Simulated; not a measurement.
# N5La3V2, a composed functional: a self-consistent calculation at fixed positions

Program: an electronic-structure code (development build), plane waves with its own PAW datasets. The cell is a crystal's, with a point defect. It was generated, and needn't be a real material.

## Input

Lengths are in Å, energies in eV and positions fractional. Keys for the starting density, mixing and convergence are left out.

```yaml
crystal:
  lattice:
    - [-0.17028, 4.146905, -0.174725]
    - [3.8514, -0.17028, -0.078308]
    - [2.043248, 2.440561, -9.97902]
  atoms:
    - { symbol: "N", position: [0.903633, 0.414325, 0.178349] }
    - { symbol: "N", position: [0.423717, 0.902763, 0.175987] }
    - { symbol: "N", position: [0.088401, 0.61966, 0.817653] }
    - { symbol: "N", position: [0.581162, 0.105424, 0.827854] }
    - { symbol: La, position: [0.013989, 0.013941, 0.997196] }
    - { symbol: V, position: [0.387096, 0.397805, 0.203301] }
    - { symbol: V, position: [0.606605, 0.606619, 0.801762] }
    - { symbol: "N", position: [0.297461, 0.310407, 0.386672] }
    - { symbol: La, position: [0.820301, 0.812961, 0.356221] }
    - { symbol: La, position: [0.183519, 0.177952, 0.636948] }
kpoints:
  mp_grid: { grid: [5, 5, 2], shift: [0.5, 0.0, 0.5] }
magnetization:
  spin_polarized: false
scf:
  occupations: { method: fermi_dirac, width: 0.0743 }
  lower_state_search: "off"
hamiltonian:
  pseudopotentials: { kind: paw }
  xc: { exchange: r2scan, correlation: pbesol }
basis:
  ecutwfc: 500
```

## Result

- Free energy: -26608.7259 eV per cell, -2660.8726 eV per atom (its zero depends on the PAW datasets)
- Energy extrapolated to zero smearing: -26608.6876 eV per cell
- Valence electrons: 84
- k-points at the start of the run: 25
- Spin: not polarised

Electrons near each atom are the smooth valence density's integral over a sphere (radii in Å: N 1.02, La 1.40, V 1.40). The spheres may overlap, only waves up to 11 Å⁻¹ are summed, and the values aren't ionic charges.

| Atom | Electrons |
|---|---|
| N 1 | 4.89 |
| N 2 | 4.95 |
| N 3 | 4.89 |
| N 4 | 4.96 |
| La 5 | 8.26 |
| V 6 | 13.22 |
| V 7 | 12.72 |
| N 8 | 4.92 |
| La 9 | 8.22 |
| La 10 | 8.29 |

Long-wave Fourier components of the smooth valence density, as its integral over the cell times exp(-iG·r), in electrons:

| h k l | d, Å | Re | Im |
|---|---|---|---|
| 0 0 1 | 9.817 | 9.83 | -3.34 |
| 0 0 2 | 4.909 | -23.3 | 5.03 |
| 1 0 1 | 4.110 | -6.71 | 3.82 |
| 1 0 0 | 3.963 | -5.76 | -4.51 |
| 0 1 1 | 3.800 | -6.33 | 4.47 |
| 0 1 0 | 3.734 | -6.40 | -3.27 |
| 1 0 2 | 3.640 | 3.62 | -2.54 |
| 0 1 2 | 3.380 | 4.66 | -3.20 |
| 1 0 -1 | 3.354 | 4.50 | 2.08 |
| 0 0 3 | 3.272 | -13.6 | -1.65 |
| 0 1 -1 | 3.246 | 5.43 | 1.06 |
| 1 0 3 | 2.981 | 23.1 | -1.91 |
| 1 -1 0 | 2.941 | 17.8 | -0.48 |
| 1 -1 1 | 2.840 | -2.82 | -2.36 |

This state isn't known to be the ground state.
